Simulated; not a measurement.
# N6C2H2, PBE: a self-consistent calculation at fixed positions

Program: an electronic-structure code (development build), plane waves with its own PAW datasets. The cell is a known structure type with other elements put in, then strained and with its atoms displaced. It was generated, and needn't be a real material.

## Input

Lengths are in Å, energies in eV and positions fractional. Keys for the starting density, mixing and convergence are left out.

```yaml
crystal:
  lattice:
    - [2.146798, 3.898232, 0.056222]
    - [-2.296995, 3.984948, -0.10211]
    - [0.182424, -0.030525, 5.231522]
  atoms:
    - { symbol: "N", position: [0.694784, 0.936544, 0.997609] }
    - { symbol: "N", position: [0.056952, 0.636459, 0.498613] }
    - { symbol: "N", position: [0.360541, 0.696643, 0.993681] }
    - { symbol: "N", position: [0.307538, 0.059347, 0.500649] }
    - { symbol: "N", position: [0.940328, 0.367678, 0.999108] }
    - { symbol: "N", position: [0.623761, 0.320599, 0.501248] }
    - { symbol: C, position: [0.663122, 0.663112, 0.081061] }
    - { symbol: C, position: [0.332985, 0.331544, 0.587295] }
    - { symbol: H, position: [0.668221, 0.666724, 0.235486] }
    - { symbol: H, position: [0.327469, 0.334671, 0.727372] }
kpoints:
  mp_grid: { grid: [5, 5, 4], shift: [0.0, 0.5, 0.5] }
magnetization:
  spin_polarized: false
scf:
  occupations: { method: fermi_dirac }
  lower_state_search: "off"
hamiltonian:
  pseudopotentials: { kind: paw }
  xc: pbe
basis:
  ecutwfc: 420
```

## Result

- Free energy: -2807.1920 eV per cell, -280.7192 eV per atom (its zero depends on the PAW datasets)
- Energy extrapolated to zero smearing: -2807.1281 eV per cell
- Valence electrons: 40
- k-points at the start of the run: 50
- Spin: not polarised

Electrons near each atom are the smooth valence density's integral over a sphere (radii in Å: N 1.02, C 1.06, H 0.66). The spheres may overlap, only waves up to 11 Å⁻¹ are summed, and the values aren't ionic charges.

| Atom | Electrons |
|---|---|
| N 1 | 4.57 |
| N 2 | 4.60 |
| N 3 | 4.67 |
| N 4 | 4.66 |
| N 5 | 4.77 |
| N 6 | 4.73 |
| C 7 | 5.82 |
| C 8 | 5.87 |
| H 9 | 1.29 |
| H 10 | 1.46 |

Long-wave Fourier components of the smooth valence density, as its integral over the cell times exp(-iG·r), in electrons:

| h k l | d, Å | Re | Im |
|---|---|---|---|
| 0 0 1 | 5.221 | 0.01 | 0.39 |
| 1 1 0 | 3.939 | -4.05 | -0.13 |
| 0 1 0 | 3.928 | -4.36 | 0.25 |
| 1 0 0 | 3.802 | -4.04 | -0.26 |
| 0 1 -1 | 3.245 | -3.12 | 7.43 |
| 1 1 -1 | 3.159 | 3.29 | -7.23 |
| 1 0 1 | 3.158 | 3.62 | 7.15 |
| 1 1 1 | 3.130 | -3.24 | -7.20 |
| 0 1 1 | 3.043 | 3.31 | 7.00 |
| 1 0 -1 | 2.996 | -3.01 | 7.10 |
| 0 0 2 | 2.611 | 17.4 | -3.22 |
| 1 2 0 | 2.298 | -2.41 | 0.12 |
| 0 1 -2 | 2.245 | -0.36 | -1.43 |
| 2 1 0 | 2.223 | -2.00 | -0.01 |

This state isn't known to be the ground state.
